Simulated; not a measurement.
# V2O8Tm2, a composed functional: a self-consistent calculation at fixed positions

Program: an electronic-structure code (development build), plane waves with its own PAW datasets. The cell matches entry 1527819 of the Crystallography Open Database, at 0.971 times its volume per atom.

## Input

Lengths are in Å, energies in eV and positions fractional. Keys for the starting density, mixing and convergence are left out.

```yaml
crystal:
  lattice:
    - [-3.4661027, 3.4661027, 3.06997668]
    - [3.4661027, -3.4661027, 3.06997668]
    - [3.4661027, 3.4661027, -3.06997668]
  atoms:
    - { symbol: V, position: [0.5, 0.5, 0.0] }
    - { symbol: V, position: [0.25, 0.75, 0.5] }
    - { symbol: O, position: [0.54, 0.35, 0.19] }
    - { symbol: O, position: [0.1, 0.41, 0.31] }
    - { symbol: O, position: [0.16, 0.35, 0.81] }
    - { symbol: O, position: [0.1, 0.79, 0.69] }
    - { symbol: O, position: [0.21, 0.9, 0.31] }
    - { symbol: O, position: [0.65, 0.46, 0.81] }
    - { symbol: O, position: [0.59, 0.9, 0.69] }
    - { symbol: O, position: [0.65, 0.84, 0.19] }
    - { symbol: Tm, position: [0.0, 0.0, 0.0] }
    - { symbol: Tm, position: [0.75, 0.25, 0.5] }
kpoints:
  mp_grid: { grid: [4, 4, 4], shift: [0.5, 0.5, 0.5] }
magnetization:
  spin_polarized: false
scf:
  occupations: { method: fermi_dirac, width: 0.048 }
  lower_state_search: "off"
hamiltonian:
  pseudopotentials: { kind: paw }
  xc:
    exchange: { pbe: { weight: 1.0, kappa: 0.853, mu: 0.1995 } }
    correlation: lyp
basis:
  ecutwfc: 420
```

## Result

- Free energy: -36112.0146 eV per cell, -3009.3346 eV per atom (its zero depends on the PAW datasets)
- Energy extrapolated to zero smearing: -36111.8261 eV per cell
- Valence electrons: 120
- k-points at the start of the run: 11
- Spin: not polarised

Electrons near each atom are the smooth valence density's integral over a sphere (radii in Å: V 1.40, O 0.95, Tm 1.40). The spheres may overlap, only waves up to 11 Å⁻¹ are summed, and the values aren't ionic charges.

| Atom | Electrons |
|---|---|
| V 1 | 16.59 |
| V 2 | 16.59 |
| O 3 | 5.86 |
| O 4 | 5.86 |
| O 5 | 5.86 |
| O 6 | 5.86 |
| O 7 | 5.86 |
| O 8 | 5.86 |
| O 9 | 5.86 |
| O 10 | 5.86 |
| Tm 11 | 20.86 |
| Tm 12 | 20.86 |

Long-wave Fourier components of the smooth valence density, as its integral over the cell times exp(-iG·r), in electrons:

| h k l | d, Å | Re | Im |
|---|---|---|---|
| 0 1 0 | 4.596 | 5.42 | -5.42 |
| 0 1 -1 | 4.596 | 5.42 | 5.42 |
| 1 0 0 | 4.596 | 5.42 | 5.42 |
| 1 0 -1 | 4.596 | 5.42 | -5.42 |
| 1 -1 1 | 3.466 | 56.9 | 0.00 |
| 1 -1 -1 | 3.466 | 56.9 | 0.00 |
| 0 1 1 | 2.767 | 1.41 | 1.41 |
| 0 1 -2 | 2.767 | 1.41 | -1.41 |
| 1 0 1 | 2.767 | 1.41 | -1.41 |
| 1 0 -2 | 2.767 | 1.41 | 1.41 |
| 1 -2 0 | 2.767 | 1.41 | -1.41 |
| 1 -2 1 | 2.767 | 1.41 | 1.41 |
| 2 -1 0 | 2.767 | 1.41 | -1.41 |
| 2 -1 -1 | 2.767 | 1.41 | 1.41 |

This state isn't known to be the ground state.
